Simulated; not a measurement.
# Pt3NbS4, r2SCAN: a self-consistent calculation at fixed positions

Program: an electronic-structure code (development build), plane waves with its own PAW datasets. The cell is a known structure type with other elements put in, at an estimated volume. It was generated, and needn't be a real material.

## Input

Lengths are in Å, energies in eV and positions fractional. Keys for the starting density, mixing and convergence are left out.

```yaml
crystal:
  lattice:
    - [5.591494, 0.0, 0.0]
    - [0.0, 5.591494, 0.0]
    - [0.0, 0.0, 5.591494]
  atoms:
    - { symbol: Pt, position: [0.5, 0.0, 0.0] }
    - { symbol: Pt, position: [0.0, 0.5, 0.0] }
    - { symbol: Pt, position: [0.0, 0.0, 0.5] }
    - { symbol: Nb, position: [0.0, 0.0, 0.0] }
    - { symbol: S, position: [0.2426, 0.2426, 0.2426] }
    - { symbol: S, position: [0.2426, 0.7574, 0.7574] }
    - { symbol: S, position: [0.7574, 0.7574, 0.2426] }
    - { symbol: S, position: [0.7574, 0.2426, 0.7574] }
kpoints:
  mp_grid: { grid: [3, 3, 3], shift: [0.5, 0.5, 0.5] }
magnetization:
  spin_polarized: false
scf:
  occupations: { method: fermi_dirac, width: 0.0766 }
  lower_state_search: "off"
hamiltonian:
  pseudopotentials: { kind: paw }
  xc: r2scan
basis:
  ecutwfc: 500
```

## Result

- Free energy: -45800.7203 eV per cell, -5725.0900 eV per atom (its zero depends on the PAW datasets)
- Energy extrapolated to zero smearing: -45800.6755 eV per cell
- Valence electrons: 91
- k-points at the start of the run: 4
- Spin: not polarised

Electrons near each atom are the smooth valence density's integral over a sphere (radii in Å: Pt 1.40, Nb 1.40, S 1.32). The spheres may overlap, only waves up to 11 Å⁻¹ are summed, and the values aren't ionic charges.

| Atom | Electrons |
|---|---|
| Pt 1 | 17.17 |
| Pt 2 | 17.17 |
| Pt 3 | 17.17 |
| Nb 4 | 11.84 |
| S 5 | 5.56 |
| S 6 | 5.56 |
| S 7 | 5.56 |
| S 8 | 5.56 |

Long-wave Fourier components of the smooth valence density, as its integral over the cell times exp(-iG·r), in electrons:

| h k l | d, Å | Re | Im |
|---|---|---|---|
| 0 0 1 | 5.591 | 26.7 | 0.00 |
| 0 1 0 | 5.591 | 26.7 | 0.00 |
| 1 0 0 | 5.591 | 26.7 | 0.00 |
| 0 1 1 | 3.954 | -4.55 | 0.00 |
| 0 1 -1 | 3.954 | -4.55 | 0.00 |
| 1 0 1 | 3.954 | -4.55 | 0.00 |
| 1 0 -1 | 3.954 | -4.55 | 0.00 |
| 1 1 0 | 3.954 | -4.55 | 0.00 |
| 1 -1 0 | 3.954 | -4.55 | 0.00 |
| 1 1 1 | 3.228 | -27.4 | 11.4 |
| 1 1 -1 | 3.228 | -27.4 | -11.4 |
| 1 -1 1 | 3.228 | -27.4 | -11.4 |
| 1 -1 -1 | 3.228 | -27.4 | 11.4 |
| 0 0 2 | 2.796 | 27.7 | 0.00 |

This state isn't known to be the ground state.
